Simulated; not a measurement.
# Ga2Rh2, LDA with spin-orbit coupling: a self-consistent calculation at fixed positions

Program: an electronic-structure code (development build), plane waves with its own PAW datasets. The cell is a known structure type with other elements put in, at an estimated volume. It was generated, and needn't be a real material.

## Input

Lengths are in Å, energies in eV and positions fractional. Keys for the starting density, mixing and convergence are left out.

```yaml
crystal:
  lattice:
    - [2.93102786, 0.0, 2.93102786]
    - [0.0, 2.93102786, 0.0]
    - [2.93102786, 0.0, -2.93102786]
  atoms:
    - { symbol: Ga, position: [0.0, 0.5, 0.5] }
    - { symbol: Ga, position: [0.5, 0.5, 0.0] }
    - { symbol: Rh, position: [0.0, 0.0, 0.0], spin: 1, spin_axis: [0.70711, 0.0, -0.70711] }
    - { symbol: Rh, position: [0.5, 0.0, 0.5], spin: 1, spin_axis: [0.70711, 0.0, -0.70711] }
kpoints:
  mp_grid: { grid: [4, 6, 4], shift: [0.5, 0.0, 0.5] }
magnetization:
  noncollinear: true
  spin_orbit: true
scf:
  occupations: { method: fermi_dirac }
hamiltonian:
  pseudopotentials: { kind: paw_fr }
  xc: lda
basis:
  ecutwfc: 420
```

## Result

- Free energy: -19977.7159 eV per cell, -4994.4290 eV per atom (its zero depends on the PAW datasets)
- Energy extrapolated to zero smearing: -19977.6951 eV per cell
- Valence electrons: 60
- k-points at the start of the run: 16
- Spin: spinor wavefunctions, with every site's spin moment under 0.01 μB

Electrons near each atom are the smooth valence density's integral over a sphere (radii in Å: Ga 1.40, Rh 1.40). The spheres may overlap, only waves up to 11 Å⁻¹ are summed, and the values aren't ionic charges.

| Atom | Electrons |
|---|---|
| Ga 1 | 12.73 |
| Ga 2 | 12.73 |
| Rh 3 | 16.82 |
| Rh 4 | 16.82 |

Long-wave Fourier components of the smooth valence density, as its integral over the cell times exp(-iG·r), in electrons:

| h k l | d, Å | Re | Im |
|---|---|---|---|
| 0 1 0 | 2.931 | 3.12 | 0.00 |
| 1 0 1 | 2.931 | 3.10 | 0.00 |
| 1 0 -1 | 2.931 | 3.10 | 0.00 |
| 0 0 2 | 2.072 | 28.2 | 0.00 |
| 1 1 1 | 2.072 | 28.2 | 0.00 |
| 1 1 -1 | 2.072 | 28.2 | 0.00 |
| 1 -1 1 | 2.072 | 28.2 | 0.00 |
| 1 -1 -1 | 2.072 | 28.2 | 0.00 |
| 2 0 0 | 2.072 | 28.2 | 0.00 |
| 0 1 2 | 1.692 | -2.13 | 0.00 |
| 0 1 -2 | 1.692 | -2.13 | 0.00 |
| 2 1 0 | 1.692 | -2.13 | 0.00 |
| 2 -1 0 | 1.692 | -2.13 | 0.00 |
| 0 2 0 | 1.466 | 17.5 | 0.00 |

This state isn't known to be the ground state.
